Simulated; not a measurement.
# NiS4Cu2, r2SCAN +U: a self-consistent calculation at fixed positions

Program: an electronic-structure code (development build), plane waves with its own PAW datasets. The cell is a known structure type with other elements put in, at an estimated volume. It was generated, and needn't be a real material.

## Input

Lengths are in Å, energies in eV and positions fractional. Keys for the starting density, mixing and convergence are left out.

```yaml
crystal:
  lattice:
    - [0.0, 3.22143096, 0.0]
    - [3.63202851, -1.61071598, 5.07458455]
    - [2.80247834, 0.0, -5.07458455]
  atoms:
    - { symbol: Ni, position: [0.0, 0.0, 0.0], spin: -0.62 }
    - { symbol: S, position: [0.3622, 0.7244, 0.0228] }
    - { symbol: S, position: [0.6378, 0.2756, 0.9772] }
    - { symbol: S, position: [0.1045, 0.209, 0.4411] }
    - { symbol: S, position: [0.8955, 0.791, 0.5589] }
    - { symbol: Cu, position: [0.2569, 0.5138, 0.3095], spin: -2.8 }
    - { symbol: Cu, position: [0.7431, 0.4862, 0.6905], spin: -2.8 }
kpoints:
  mp_grid: { grid: [6, 3, 4], shift: [0.0, 0.0, 0.5] }
magnetization:
  spin_polarized: true
scf:
  occupations: { method: gaussian, width: 0.0111 }
  lower_state_search: "off"
hamiltonian:
  pseudopotentials: { kind: paw }
  xc: r2scan
  hubbard:
    projectors: all-electron-ortho-atomic
    sites: [{ species: Ni, l: d, u_eff: 6.41 }]
basis:
  ecutwfc: 500
```

## Result

- Free energy: -22729.3902 eV per cell, -3247.0557 eV per atom (its zero depends on the PAW datasets)
- Valence electrons: 80
- Spin: collinear
- Total spin moment of the cell: about 0.2 μB

Electrons near each atom are the smooth valence density's integral over a sphere (radii in Å: Ni 1.38, S 1.32, Cu 1.40). The spheres may overlap, only waves up to 11 Å⁻¹ are summed, and the values aren't ionic charges. The spin moments are the program's own, from other spheres that don't overlap.

| Atom | Electrons | Spin moment, μB |
|---|---|---|
| Ni 1 | 17.65 | -1.47 |
| S 2 | 5.37 | 0.25 |
| S 3 | 5.37 | 0.25 |
| S 4 | 5.34 | 0.17 |
| S 5 | 5.34 | 0.17 |
| Cu 6 | 18.78 | 0.30 |
| Cu 7 | 18.78 | 0.30 |

Eigenvalues of the Hubbard occupation matrices (spin up; spin down):

- Ni 1 3d: 0.22 0.27 0.99 0.99 0.99; 0.97 0.98 0.99 0.99 1.00

Long-wave Fourier components of the smooth valence density, as its integral over the cell times exp(-iG·r), in electrons:

| h k l | d, Å | Re | Im |
|---|---|---|---|
| 0 1 0 | 5.633 | -17.4 | 0.00 |
| 0 0 1 | 5.232 | 4.09 | 0.00 |
| 0 1 -1 | 5.075 | 24.0 | 0.00 |
| 0 1 1 | 3.207 | 23.7 | 0.00 |
| 0 2 -1 | 3.098 | 8.30 | 0.00 |
| 1 0 0 | 3.097 | 13.2 | 0.00 |
| 1 -1 0 | 3.097 | 13.2 | 0.00 |
| 0 1 -2 | 2.896 | 31.4 | 0.00 |
| 0 2 0 | 2.816 | 32.4 | 0.00 |
| 1 0 -1 | 2.815 | 34.9 | 0.00 |
| 1 -1 1 | 2.815 | 34.9 | 0.00 |
| 0 0 2 | 2.616 | -0.64 | 0.00 |
| 0 2 -2 | 2.537 | -16.6 | 0.00 |
| 1 0 1 | 2.537 | -18.3 | 0.00 |

This state isn't known to be the ground state.
